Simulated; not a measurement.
# NH2, r2SCAN: a self-consistent calculation at fixed positions

Program: an electronic-structure code (development build), plane waves with its own PAW datasets. The system is an isolated atom, molecule or cluster in a periodic box.

## Input

Lengths are in Å, energies in eV and positions fractional. Keys for the starting density, mixing and convergence are left out.

```yaml
crystal:
  lattice:
    - [8.525341, 0.0, 0.0]
    - [0.0, 8.768479, 0.0]
    - [0.0, 0.0, 9.287484]
  atoms:
    - { symbol: "N", position: [0.546101045, 0.483272165, 0.508535057], spin: -0.06 }
    - { symbol: H, position: [0.453898955, 0.461184785, 0.577634388] }
    - { symbol: H, position: [0.494250726, 0.538815215, 0.422365612] }
kpoints:
  mp_grid: { grid: [1, 1, 1], shift: [0.0, 0.0, 0.0] }
magnetization:
  spin_polarized: true
scf:
  occupations: { method: gaussian, width: 0.0108 }
  lower_state_search: "off"
hamiltonian:
  pseudopotentials: { kind: paw }
  xc: r2scan
basis:
  ecutwfc: 500
```

## Result

- Free energy: -415.2293 eV per cell, -138.4098 eV per atom (its zero depends on the PAW datasets)
- Valence electrons: 7
- Spin: collinear
- Total spin moment of the cell: about -1.0 μB

Electrons near each atom are the smooth valence density's integral over a sphere (radii in Å: N 1.02, H 0.66). The spheres may overlap, only waves up to 11 Å⁻¹ are summed, and the values aren't ionic charges. The spin moments are the program's own, from other spheres that don't overlap.

| Atom | Electrons | Spin moment, μB |
|---|---|---|
| N 1 | 4.95 | -0.26 |
| H 2 | 0.94 | 0.01 |
| H 3 | 0.94 | 0.01 |

Long-wave Fourier components of the smooth valence density, as its integral over the cell times exp(-iG·r), in electrons:

| h k l | d, Å | Re | Im |
|---|---|---|---|
| 0 0 1 | 9.287 | -6.50 | 0.28 |
| 0 1 0 | 8.768 | -6.56 | -0.55 |
| 1 0 0 | 8.525 | -6.31 | 1.27 |
| 0 1 1 | 6.376 | 6.28 | 0.26 |
| 0 1 -1 | 6.376 | 5.91 | 0.79 |
| 1 0 1 | 6.280 | 5.85 | -1.46 |
| 1 0 -1 | 6.280 | 5.87 | -0.98 |
| 1 1 0 | 6.112 | 6.05 | -0.71 |
| 1 -1 0 | 6.112 | 5.80 | -1.67 |
| 1 1 1 | 5.106 | -5.80 | 0.90 |
| 1 1 -1 | 5.106 | -5.47 | 0.48 |
| 1 -1 1 | 5.106 | -5.20 | 1.84 |
| 1 -1 -1 | 5.106 | -5.56 | 1.37 |
| 0 0 2 | 4.644 | 5.22 | -0.48 |

This state isn't known to be the ground state.
